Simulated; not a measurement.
# Se4Cu2GeCd, a composed functional: a self-consistent calculation at fixed positions

Program: an electronic-structure code (development build), plane waves with its own PAW datasets. The cell is a crystal's, with a point defect. It was generated, and needn't be a real material.

## Input

Lengths are in Å, energies in eV and positions fractional. Keys for the starting density, mixing and convergence are left out.

```yaml
crystal:
  lattice:
    - [0.029948, 5.64294, 0.013967]
    - [5.657628, 0.029948, 0.010089]
    - [2.834088, 2.823015, -5.431158]
  atoms:
    - { symbol: Se, position: [0.513542, 0.495843, 0.955774] }
    - { symbol: Cu, position: [0.238305, 0.768751, 0.524874] }
    - { symbol: Cu, position: [0.746035, 0.192271, 0.517272] }
    - { symbol: Se, position: [0.437681, 0.425868, 0.728312] }
    - { symbol: Ge, position: [0.582912, 0.158007, 0.271017] }
    - { symbol: Se, position: [0.868326, 0.89246, 0.700884] }
    - { symbol: Se, position: [0.168509, 0.579999, 0.239312] }
    - { symbol: Cd, position: [0.942293, 0.990877, 0.02019] }
kpoints:
  mp_grid: { grid: [4, 4, 4], shift: [0.5, 0.0, 0.5] }
magnetization:
  spin_polarized: false
scf:
  occupations: { method: cold, width: 0.1357 }
  lower_state_search: "off"
hamiltonian:
  pseudopotentials: { kind: paw }
  xc: { exchange: { slater: 0.35, rpbe: 0.65 }, correlation: pbe }
basis:
  ecutwfc: 420
```

## Result

- Free energy: -47351.1560 eV per cell, -5918.8945 eV per atom (its zero depends on the PAW datasets)
- Energy extrapolated to zero smearing: -47351.1576 eV per cell
- Valence electrons: 136
- k-points at the start of the run: 32
- Spin: not polarised

Electrons near each atom are the smooth valence density's integral over a sphere (radii in Å: Se 1.40, Cu 1.40, Ge 1.40, Cd 1.40). The spheres may overlap, only waves up to 11 Å⁻¹ are summed, and the values aren't ionic charges.

| Atom | Electrons |
|---|---|
| Se 1 | 15.86 |
| Cu 2 | 18.69 |
| Cu 3 | 19.21 |
| Se 4 | 15.65 |
| Ge 5 | 13.13 |
| Se 6 | 15.73 |
| Se 7 | 15.04 |
| Cd 8 | 18.78 |

Long-wave Fourier components of the smooth valence density, as its integral over the cell times exp(-iG·r), in electrons:

| h k l | d, Å | Re | Im |
|---|---|---|---|
| 0 0 1 | 5.443 | -10.6 | 7.11 |
| 0 1 0 | 5.027 | 4.65 | 0.57 |
| 1 0 0 | 5.020 | -3.79 | 6.15 |
| 0 1 1 | 5.013 | -13.6 | -1.61 |
| 1 0 1 | 5.000 | -6.43 | -2.60 |
| 1 1 1 | 4.016 | -3.36 | 10.0 |
| 1 -1 0 | 3.974 | 0.62 | 8.23 |
| 1 1 0 | 3.241 | 60.6 | 51.5 |
| 1 1 2 | 3.223 | 53.1 | -36.0 |
| 1 -1 -1 | 3.211 | 46.6 | -36.4 |
| 1 -1 1 | 3.208 | 49.5 | 39.3 |
| 0 1 -1 | 3.059 | -1.39 | 0.88 |
| 1 0 -1 | 3.059 | 9.41 | 6.82 |
| 0 1 2 | 3.050 | 24.9 | -7.77 |

This state isn't known to be the ground state.
